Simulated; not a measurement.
# C4NH7, B3LYP5: a self-consistent calculation at fixed positions

Program: an electronic-structure code (development build), plane waves with its own PAW datasets. The system is an isolated atom, molecule or cluster in a periodic box.

## Input

Lengths are in Å, energies in eV and positions fractional. Keys for the starting density, mixing and convergence are left out.

```yaml
crystal:
  lattice:
    - [14.18116, 0.0, 0.0]
    - [0.0, 17.047158, 0.0]
    - [0.0, 0.0, 14.555092]
  atoms:
    - { symbol: C, position: [0.5301709, 0.465523229, 0.555869076] }
    - { symbol: C, position: [0.512488715, 0.540833349, 0.502080213] }
    - { symbol: C, position: [0.503319476, 0.60432491, 0.454921164] }
    - { symbol: "N", position: [0.547662864, 0.407021316, 0.495747928] }
    - { symbol: C, position: [0.468828679, 0.380524605, 0.431437657] }
    - { symbol: H, position: [0.56571333, 0.476987496, 0.60578382] }
    - { symbol: H, position: [0.446051011, 0.457460501, 0.585231966] }
    - { symbol: H, position: [0.502598545, 0.66341295, 0.417776267] }
    - { symbol: H, position: [0.595389054, 0.422394605, 0.454931938] }
    - { symbol: H, position: [0.404610946, 0.365527547, 0.481780562] }
    - { symbol: H, position: [0.44754363, 0.427230161, 0.394490772] }
    - { symbol: H, position: [0.484567198, 0.33658705, 0.39421618] }
kpoints:
  mp_grid: { grid: [1, 1, 1], shift: [0, 0, 0] }
magnetization:
  spin_polarized: false
scf:
  occupations: { method: gaussian, width: 0.1359 }
hamiltonian:
  pseudopotentials: { kind: paw }
  xc: b3lyp5
basis:
  ecutwfc: 420
```

## Result

- Free energy: -1498.6834 eV per cell, -124.8903 eV per atom (its zero depends on the PAW datasets)
- Valence electrons: 28
- k-points at the start of the run: 1
- Spin: not polarised

Electrons near each atom are the smooth valence density's integral over a sphere (radii in Å: C 1.06, N 1.02, H 0.66). The spheres may overlap, only waves up to 11 Å⁻¹ are summed, and the values aren't ionic charges.

| Atom | Electrons |
|---|---|
| C 1 | 4.98 |
| C 2 | 4.31 |
| C 3 | 4.22 |
| N 4 | 5.68 |
| C 5 | 4.73 |
| H 6 | 1.16 |
| H 7 | 0.70 |
| H 8 | 0.76 |
| H 9 | 1.15 |
| H 10 | 0.77 |
| H 11 | 1.00 |
| H 12 | 1.08 |

Long-wave Fourier components of the smooth valence density, as its integral over the cell times exp(-iG·r), in electrons:

| h k l | d, Å | Re | Im |
|---|---|---|---|
| 0 1 0 | 17.047 | -23.1 | -4.86 |
| 0 0 1 | 14.555 | -25.8 | -2.38 |
| 1 0 0 | 14.181 | -26.4 | 1.49 |
| 0 1 1 | 11.069 | 20.7 | 5.49 |
| 0 1 -1 | 11.069 | 21.9 | 3.20 |
| 1 1 0 | 10.902 | 21.8 | 2.80 |
| 1 -1 0 | 10.902 | 21.9 | -5.91 |
| 1 0 1 | 10.157 | 23.6 | 0.77 |
| 1 0 -1 | 10.157 | 25.1 | -3.80 |
| 1 1 1 | 8.726 | -19.0 | -3.05 |
| 1 1 -1 | 8.726 | -21.3 | -1.60 |
| 1 -1 1 | 8.726 | -20.0 | 3.93 |
| 1 -1 -1 | 8.726 | -20.2 | 6.91 |
| 0 2 0 | 8.524 | 11.5 | 7.29 |

This state isn't known to be the ground state.
